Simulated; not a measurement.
# Zr4O4S4, PBE: a self-consistent calculation at fixed positions

Program: an electronic-structure code (development build), plane waves with its own PAW datasets. The cell matches entry 9009070 of the Crystallography Open Database, at 1.043 times its volume per atom.

## Input

Lengths are in Å, energies in eV and positions fractional. Keys for the starting density, mixing and convergence are left out.

```yaml
crystal:
  lattice:
    - [5.776168, 0.0, 0.0]
    - [0.0, 5.776168, 0.0]
    - [0.0, 0.0, 5.776168]
  atoms:
    - { symbol: Zr, position: [0.307, 0.307, 0.307] }
    - { symbol: Zr, position: [0.193, 0.693, 0.807] }
    - { symbol: Zr, position: [0.807, 0.193, 0.693] }
    - { symbol: Zr, position: [0.693, 0.807, 0.193] }
    - { symbol: O, position: [0.928, 0.928, 0.928] }
    - { symbol: O, position: [0.572, 0.072, 0.428] }
    - { symbol: O, position: [0.428, 0.572, 0.072] }
    - { symbol: O, position: [0.072, 0.428, 0.572] }
    - { symbol: S, position: [0.572, 0.572, 0.572] }
    - { symbol: S, position: [0.928, 0.428, 0.072] }
    - { symbol: S, position: [0.072, 0.928, 0.428] }
    - { symbol: S, position: [0.428, 0.072, 0.928] }
kpoints:
  mp_grid: { grid: [3, 3, 3], shift: [0.5, 0.5, 0.5] }
magnetization:
  spin_polarized: false
scf:
  occupations: { method: fermi_dirac }
  lower_state_search: "off"
hamiltonian:
  pseudopotentials: { kind: paw }
  xc: pbe
basis:
  ecutwfc: 420
```

## Result

- Free energy: -22632.8434 eV per cell, -1886.0703 eV per atom (its zero depends on the PAW datasets)
- Energy extrapolated to zero smearing: -22632.8434 eV per cell
- Valence electrons: 96
- k-points at the start of the run: 4
- Spin: not polarised

Electrons near each atom are the smooth valence density's integral over a sphere (radii in Å: Zr 1.40, O 0.95, S 1.32). The spheres may overlap, only waves up to 11 Å⁻¹ are summed, and the values aren't ionic charges.

| Atom | Electrons |
|---|---|
| Zr 1 | 10.01 |
| Zr 2 | 10.01 |
| Zr 3 | 10.01 |
| Zr 4 | 10.01 |
| O 5 | 5.70 |
| O 6 | 5.70 |
| O 7 | 5.70 |
| O 8 | 5.70 |
| S 9 | 5.47 |
| S 10 | 5.47 |
| S 11 | 5.47 |
| S 12 | 5.47 |

Long-wave Fourier components of the smooth valence density, as its integral over the cell times exp(-iG·r), in electrons:

| h k l | d, Å | Re | Im |
|---|---|---|---|
| 0 1 1 | 4.084 | 0.00 | 12.1 |
| 0 1 -1 | 4.084 | 0.00 | 12.1 |
| 1 0 1 | 4.084 | 0.00 | 12.1 |
| 1 0 -1 | 4.084 | 0.00 | -12.1 |
| 1 1 0 | 4.084 | 0.00 | 12.1 |
| 1 -1 0 | 4.084 | 0.00 | 12.1 |
| 1 1 1 | 3.335 | 3.55 | 18.8 |
| 1 1 -1 | 3.335 | 3.55 | -18.8 |
| 1 -1 1 | 3.335 | 3.55 | -18.8 |
| 1 -1 -1 | 3.335 | 3.55 | 18.8 |
| 0 0 2 | 2.888 | 0.36 | 0.00 |
| 0 2 0 | 2.888 | 0.36 | 0.00 |
| 2 0 0 | 2.888 | 0.36 | 0.00 |
| 0 1 2 | 2.583 | 0.00 | 12.5 |

This state isn't known to be the ground state.
